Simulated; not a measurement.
# WC, PBEsol: a self-consistent calculation at fixed positions

Program: an electronic-structure code (development build), plane waves with its own PAW datasets. The cell matches entry 2102295 of the Crystallography Open Database, at 1.010 times its volume per atom.

## Input

Lengths are in Å, energies in eV and positions fractional. Keys for the starting density, mixing and convergence are left out.

```yaml
crystal:
  lattice:
    - [2.907976, 0.0, 0.0]
    - [-1.453988, 2.518383, 0.0]
    - [0.0, 0.0, 2.838146]
  atoms:
    - { symbol: W, position: [0.0, 0.0, 0.0] }
    - { symbol: C, position: [0.66667, 0.33333, 0.5] }
kpoints:
  mp_grid: { grid: [7, 7, 6], shift: [0.0, 0.0, 0.0] }
magnetization:
  spin_polarized: false
scf:
  occupations: { method: fermi_dirac }
  lower_state_search: "off"
hamiltonian:
  pseudopotentials: { kind: paw }
  xc: pbesol
basis:
  ecutwfc: 420
```

## Result

- Free energy: -10503.7245 eV per cell, -5251.8622 eV per atom (its zero depends on the PAW datasets)
- Energy extrapolated to zero smearing: -10503.7178 eV per cell
- Valence electrons: 18
- k-points at the start of the run: 32
- Spin: not polarised

Electrons near each atom are the smooth valence density's integral over a sphere (radii in Å: W 1.40, C 1.06). The spheres may overlap, only waves up to 11 Å⁻¹ are summed, and the values aren't ionic charges.

| Atom | Electrons |
|---|---|
| W 1 | 13.00 |
| C 2 | 4.07 |

Long-wave Fourier components of the smooth valence density, as its integral over the cell times exp(-iG·r), in electrons:

| h k l | d, Å | Re | Im |
|---|---|---|---|
| 0 0 1 | 2.838 | 4.63 | 0.00 |
| 0 1 0 | 2.518 | 4.86 | -1.61 |
| 1 0 0 | 2.518 | 4.86 | 1.61 |
| 1 -1 0 | 2.518 | 4.86 | -1.61 |
| 0 1 1 | 1.884 | 3.91 | 0.91 |
| 0 1 -1 | 1.884 | 3.91 | 0.91 |
| 1 0 1 | 1.884 | 3.91 | -0.91 |
| 1 0 -1 | 1.884 | 3.91 | -0.91 |
| 1 -1 1 | 1.884 | 3.91 | 0.91 |
| 1 -1 -1 | 1.884 | 3.91 | 0.91 |
| 1 1 0 | 1.454 | 2.05 | 0.00 |
| 1 -2 0 | 1.454 | 2.05 | 0.00 |
| 2 -1 0 | 1.454 | 2.05 | 0.00 |
| 0 0 2 | 1.419 | 1.86 | 0.00 |

This state isn't known to be the ground state.
